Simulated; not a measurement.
# GeRbBr3, PBE: a self-consistent calculation at fixed positions

Program: an electronic-structure code (development build), plane waves with its own PAW datasets. The cell is a known structure type with other elements put in, at an estimated volume. It was generated, and needn't be a real material.

## Input

Lengths are in Å, energies in eV and positions fractional. Keys for the starting density, mixing and convergence are left out.

```yaml
crystal:
  lattice:
    - [5.659128, 0.0, 0.0]
    - [0.0, 5.659128, 0.0]
    - [0.0, 0.0, 5.659128]
  atoms:
    - { symbol: Ge, position: [0.0, 0.0, 0.0] }
    - { symbol: Rb, position: [0.5, 0.5, 0.5] }
    - { symbol: Br, position: [0.5, 0.0, 0.0] }
    - { symbol: Br, position: [0.0, 0.5, 0.0] }
    - { symbol: Br, position: [0.0, 0.0, 0.5] }
kpoints:
  mp_grid: { grid: [3, 3, 3], shift: [0.0, 0.0, 0.0] }
magnetization:
  spin_polarized: false
scf:
  occupations: { method: fermi_dirac }
  lower_state_search: "off"
hamiltonian:
  pseudopotentials: { kind: paw }
  xc: pbe
basis:
  ecutwfc: 420
```

## Result

- Free energy: -15917.3972 eV per cell, -3183.4794 eV per atom (its zero depends on the PAW datasets)
- Energy extrapolated to zero smearing: -15917.3972 eV per cell
- Valence electrons: 44
- k-points at the start of the run: 4
- Spin: not polarised

Electrons near each atom are the smooth valence density's integral over a sphere (radii in Å: Ge 1.40, Rb 1.40, Br 1.40). The spheres may overlap, only waves up to 11 Å⁻¹ are summed, and the values aren't ionic charges.

| Atom | Electrons |
|---|---|
| Ge 1 | 12.37 |
| Rb 2 | 7.47 |
| Br 3 | 6.02 |
| Br 4 | 6.02 |
| Br 5 | 6.02 |

Long-wave Fourier components of the smooth valence density, as the integral over the cell of the density times exp(-iG·r), in electrons:

| h k l | d, Å | Re | Im |
|---|---|---|---|
| 0 0 1 | 5.659 | 10.8 | 0.00 |
| 0 1 0 | 5.659 | 10.8 | 0.00 |
| 1 0 0 | 5.659 | 10.8 | 0.00 |
| 0 1 1 | 4.002 | 12.1 | 0.00 |
| 0 1 -1 | 4.002 | 12.1 | 0.00 |
| 1 0 1 | 4.002 | 12.1 | 0.00 |
| 1 0 -1 | 4.002 | 12.1 | 0.00 |
| 1 1 0 | 4.002 | 12.1 | 0.00 |
| 1 -1 0 | 4.002 | 12.1 | 0.00 |
| 1 1 1 | 3.267 | -4.58 | 0.00 |
| 1 1 -1 | 3.267 | -4.58 | 0.00 |
| 1 -1 1 | 3.267 | -4.58 | 0.00 |
| 1 -1 -1 | 3.267 | -4.58 | 0.00 |
| 0 0 2 | 2.830 | 20.7 | 0.00 |

This state isn't known to be the ground state.
